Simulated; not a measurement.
# ScH4, a composed functional: a self-consistent calculation at fixed positions

Program: an electronic-structure code (development build), plane waves with its own PAW datasets. The system is an isolated atom, molecule or cluster in a periodic box.

## Input

Lengths are in Å, energies in eV and positions fractional. Keys for the starting density, mixing and convergence are left out.

```yaml
crystal:
  lattice:
    - [13.931337, 0.0, 0.0]
    - [0.0, 13.931337, 0.0]
    - [0.0, 0.0, 13.931337]
  atoms:
    - { symbol: Sc, position: [0.5, 0.5, 0.5] }
    - { symbol: H, position: [0.57632606, 0.57632606, 0.57632606] }
    - { symbol: H, position: [0.57632606, 0.42367394, 0.42367394] }
    - { symbol: H, position: [0.42367394, 0.57632606, 0.42367394] }
    - { symbol: H, position: [0.42367394, 0.42367394, 0.57632606] }
kpoints:
  mp_grid: { grid: [1, 1, 1], shift: [0.0, 0.0, 0.0] }
magnetization:
  spin_polarized: false
scf:
  occupations: { method: methfessel_paxton, width: 0.123 }
  lower_state_search: "off"
hamiltonian:
  pseudopotentials: { kind: paw }
  xc: { exchange: r2scan, correlation: pbesol }
basis:
  ecutwfc: 500
```

## Result

- Free energy: -2203.9805 eV per cell, -440.7961 eV per atom (its zero depends on the PAW datasets)
- Energy extrapolated to zero smearing: -2203.9671 eV per cell
- Valence electrons: 15
- k-points at the start of the run: 1
- Spin: not polarised

Electrons near each atom are the smooth valence density's integral over a sphere (radii in Å: Sc 1.40, H 0.66). The spheres may overlap, only waves up to 11 Å⁻¹ are summed, and the values aren't ionic charges.

| Atom | Electrons |
|---|---|
| Sc 1 | 9.52 |
| H 2 | 0.63 |
| H 3 | 0.63 |
| H 4 | 0.63 |
| H 5 | 0.63 |

Long-wave Fourier components of the smooth valence density, as its integral over the cell times exp(-iG·r), in electrons:

| h k l | d, Å | Re | Im |
|---|---|---|---|
| 0 0 1 | 13.931 | -14.1 | 0.00 |
| 0 1 0 | 13.931 | -14.1 | 0.00 |
| 1 0 0 | 13.931 | -14.1 | 0.00 |
| 0 1 1 | 9.851 | 13.2 | 0.00 |
| 0 1 -1 | 9.851 | 13.2 | 0.00 |
| 1 0 1 | 9.851 | 13.2 | 0.00 |
| 1 0 -1 | 9.851 | 13.2 | 0.00 |
| 1 1 0 | 9.851 | 13.2 | 0.00 |
| 1 -1 0 | 9.851 | 13.2 | 0.00 |
| 1 1 1 | 8.043 | -12.5 | -0.46 |
| 1 1 -1 | 8.043 | -12.5 | 0.46 |
| 1 -1 1 | 8.043 | -12.5 | 0.46 |
| 1 -1 -1 | 8.043 | -12.5 | -0.46 |
| 0 0 2 | 6.966 | 11.6 | 0.00 |

This state isn't known to be the ground state.
